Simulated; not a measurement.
# Ni2, a composed functional: a self-consistent calculation at fixed positions

Program: an electronic-structure code (development build), plane waves with its own PAW datasets. The cell is strained, with displaced atoms. It was generated, and needn't be a real material.

## Input

Lengths are in Å, energies in eV and positions fractional. Keys for the starting density, mixing and convergence are left out.

```yaml
crystal:
  lattice:
    - [-1.783014, 3.531954, 1.777051]
    - [1.778852, 0.003433, 1.766022]
    - [1.784118, 1.767445, -0.001832]
  atoms:
    - { symbol: Ni, position: [0.052155, 0.03208, 0.000659] }
    - { symbol: Ni, position: [0.508948, 0.433086, 0.070466] }
kpoints:
  mp_grid: { grid: [5, 8, 9], shift: [0.0, 0.5, 0.5] }
magnetization:
  spin_polarized: false
scf:
  occupations: { method: fermi_dirac }
  lower_state_search: "off"
hamiltonian:
  pseudopotentials: { kind: paw }
  xc: { exchange: rpbe, correlation: lyp }
basis:
  ecutwfc: 420
```

## Result

- Free energy: -11689.9636 eV per cell, -5844.9818 eV per atom (its zero depends on the PAW datasets)
- Energy extrapolated to zero smearing: -11689.8738 eV per cell
- Valence electrons: 36
- k-points at the start of the run: 180
- Spin: not polarised

Electrons near each atom are the smooth valence density's integral over a sphere (radii in Å: Ni 1.38). The spheres may overlap, only waves up to 11 Å⁻¹ are summed, and the values aren't ionic charges.

| Atom | Electrons |
|---|---|
| Ni 1 | 17.92 |
| Ni 2 | 17.92 |

Long-wave Fourier components of the smooth valence density, as its integral over the cell times exp(-iG·r), in electrons:

| h k l | d, Å | Re | Im |
|---|---|---|---|
| 1 0 0 | 4.100 | -0.79 | -4.08 |
| 0 1 1 | 2.146 | -0.23 | -2.01 |
| 1 0 1 | 2.132 | 0.74 | 1.67 |
| 0 1 0 | 2.131 | 0.74 | -6.72 |
| 2 0 0 | 2.050 | 19.1 | -7.70 |
| 0 0 1 | 2.050 | 20.3 | -4.62 |
| 1 1 1 | 2.047 | 19.8 | -6.26 |
| 1 -1 0 | 2.041 | 20.0 | -6.22 |
| 1 -1 -1 | 1.782 | 18.8 | -1.47 |
| 1 1 0 | 1.770 | 16.9 | -1.39 |
| 2 0 1 | 1.766 | 15.3 | -10.7 |
| 1 0 -1 | 1.633 | 0.19 | -6.00 |
| 2 -1 0 | 1.625 | 0.31 | 0.57 |
| 2 1 1 | 1.624 | -2.91 | -5.36 |

This state isn't known to be the ground state.
